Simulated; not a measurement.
# Ga2Se4Be, r2SCAN: a self-consistent calculation at fixed positions

Program: an electronic-structure code (development build), plane waves with its own PAW datasets. The cell is a known structure type with other elements put in, then strained and with its atoms displaced. It was generated, and needn't be a real material.

## Input

Lengths are in Å, energies in eV and positions fractional. Keys for the starting density, mixing and convergence are left out.

```yaml
crystal:
  lattice:
    - [0.019264, 5.528672, 0.01614]
    - [5.524955, 0.019264, -0.012387]
    - [2.783792, 2.758746, -5.302769]
  atoms:
    - { symbol: Ga, position: [0.786081, 0.305013, 0.472594] }
    - { symbol: Se, position: [0.293854, 0.340664, 0.795315] }
    - { symbol: Se, position: [0.6139, 0.157892, 0.269792] }
    - { symbol: Se, position: [0.929266, 0.923914, 0.70333] }
    - { symbol: Se, position: [0.101034, 0.639809, 0.271256] }
    - { symbol: Ga, position: [0.524978, 0.592543, 0.944269] }
    - { symbol: Be, position: [0.045187, 0.04146, 0.939046] }
kpoints:
  mp_grid: { grid: [4, 4, 4], shift: [0.5, 0.0, 0.5] }
magnetization:
  spin_polarized: false
scf:
  occupations: { method: gaussian, width: 0.0698 }
  lower_state_search: "off"
hamiltonian:
  pseudopotentials: { kind: paw }
  xc: r2scan
basis:
  ecutwfc: 500
```

## Result

- Free energy: -29588.4341 eV per cell, -4226.9192 eV per atom (its zero depends on the PAW datasets)
- Energy extrapolated to zero smearing: -29588.4341 eV per cell
- Valence electrons: 92
- k-points at the start of the run: 32
- Spin: not polarised

Electrons near each atom are the smooth valence density's integral over a sphere (radii in Å: Ga 1.40, Se 1.40, Be 1.31). The spheres may overlap, only waves up to 11 Å⁻¹ are summed, and the values aren't ionic charges.

| Atom | Electrons |
|---|---|
| Ga 1 | 12.54 |
| Se 2 | 15.29 |
| Se 3 | 15.05 |
| Se 4 | 15.17 |
| Se 5 | 15.34 |
| Ga 6 | 11.89 |
| Be 7 | 2.56 |

Long-wave Fourier components of the smooth valence density, as its integral over the cell times exp(-iG·r), in electrons:

| h k l | d, Å | Re | Im |
|---|---|---|---|
| 0 0 1 | 5.304 | -3.08 | 1.30 |
| 1 0 0 | 4.915 | 2.06 | 5.56 |
| 0 1 1 | 4.909 | -8.80 | 14.1 |
| 0 1 0 | 4.891 | -8.24 | -10.8 |
| 1 0 1 | 4.891 | -7.01 | -10.7 |
| 1 1 1 | 3.922 | 2.26 | -5.34 |
| 1 -1 0 | 3.894 | 0.20 | -0.30 |
| 1 1 0 | 3.155 | 15.3 | 28.4 |
| 1 1 2 | 3.152 | 13.4 | -46.2 |
| 1 -1 -1 | 3.150 | 30.2 | -41.0 |
| 1 -1 1 | 3.128 | 10.0 | 53.5 |
| 1 0 -1 | 2.987 | -21.0 | -14.5 |
| 0 1 2 | 2.985 | -2.89 | -14.3 |
| 0 1 -1 | 2.972 | -8.04 | 5.94 |

This state isn't known to be the ground state.
